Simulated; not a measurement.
# Br8PdOs2Rb2, a composed functional: a self-consistent calculation at fixed positions

Program: an electronic-structure code (development build), plane waves with its own PAW datasets. The cell is a known structure type with other elements put in, then strained and with its atoms displaced. It was generated, and needn't be a real material.

## Input

Lengths are in Å, energies in eV and positions fractional. Keys for the starting density, mixing and convergence are left out.

```yaml
crystal:
  lattice:
    - [5.800105, 3.463571, -0.026069]
    - [5.788691, -3.444511, 0.010085]
    - [3.356604, 0.054691, -9.534626]
  atoms:
    - { symbol: Br, position: [0.875162, 0.960087, 0.700362] }
    - { symbol: Br, position: [0.08759, 0.087511, 0.301617] }
    - { symbol: Pd, position: [0.989969, 0.981369, 0.005019] }
    - { symbol: Br, position: [0.366339, 0.344339, 0.512027] }
    - { symbol: Br, position: [0.645262, 0.618429, 0.505637] }
    - { symbol: Br, position: [0.89689, 0.388574, 0.879746] }
    - { symbol: Br, position: [0.650684, 0.09622, 0.123291] }
    - { symbol: Br, position: [0.107847, 0.609702, 0.138555] }
    - { symbol: Br, position: [0.349398, 0.904295, 0.864346] }
    - { symbol: Os, position: [0.151063, 0.140131, 0.584935] }
    - { symbol: Os, position: [0.875278, 0.917063, 0.397659] }
    - { symbol: Rb, position: [0.387134, 0.415681, 0.824165] }
    - { symbol: Rb, position: [0.629675, 0.59504, 0.18239] }
kpoints:
  mp_grid: { grid: [3, 3, 2], shift: [0.5, 0.5, 0.5] }
magnetization:
  spin_polarized: false
scf:
  occupations: { method: fermi_dirac, width: 0.0996 }
  lower_state_search: "off"
hamiltonian:
  pseudopotentials: { kind: paw }
  xc: { exchange: r2scan, correlation: pbesol }
basis:
  ecutwfc: 500
```

## Result

- Free energy: -58776.5355 eV per cell, -4521.2720 eV per atom (its zero depends on the PAW datasets)
- Energy extrapolated to zero smearing: -58776.3466 eV per cell
- Valence electrons: 124
- k-points at the start of the run: 9
- Spin: not polarised

Electrons near each atom are the smooth valence density's integral over a sphere (radii in Å: Br 1.40, Pd 1.40, Os 1.40, Rb 1.40). The spheres may overlap, only waves up to 11 Å⁻¹ are summed, and the values aren't ionic charges.

| Atom | Electrons |
|---|---|
| Br 1 | 6.09 |
| Br 2 | 6.49 |
| Pd 3 | 17.74 |
| Br 4 | 6.23 |
| Br 5 | 6.04 |
| Br 6 | 6.14 |
| Br 7 | 6.45 |
| Br 8 | 6.21 |
| Br 9 | 6.23 |
| Os 10 | 14.45 |
| Os 11 | 14.61 |
| Rb 12 | 7.48 |
| Rb 13 | 7.49 |

Long-wave Fourier components of the smooth valence density, as its integral over the cell times exp(-iG·r), in electrons:

| h k l | d, Å | Re | Im |
|---|---|---|---|
| 0 0 1 | 9.530 | 0.00 | -1.39 |
| 0 1 0 | 5.840 | 27.5 | -3.81 |
| 1 0 0 | 5.838 | 26.9 | 1.35 |
| 1 1 1 | 5.615 | 24.3 | 0.77 |
| 1 1 0 | 5.463 | 19.5 | 2.12 |
| 1 0 1 | 5.453 | 17.9 | -1.39 |
| 0 1 1 | 5.404 | 10.9 | 3.76 |
| 0 0 2 | 4.765 | 17.3 | -0.47 |
| 0 1 -1 | 4.641 | -13.1 | 7.92 |
| 1 0 -1 | 4.609 | -11.0 | 6.22 |
| 1 1 2 | 4.388 | 0.14 | 5.86 |
| 1 1 -1 | 4.177 | 6.07 | 6.29 |
| 1 0 2 | 4.084 | 8.41 | 0.54 |
| 0 1 2 | 4.042 | 8.09 | 0.02 |

This state isn't known to be the ground state.
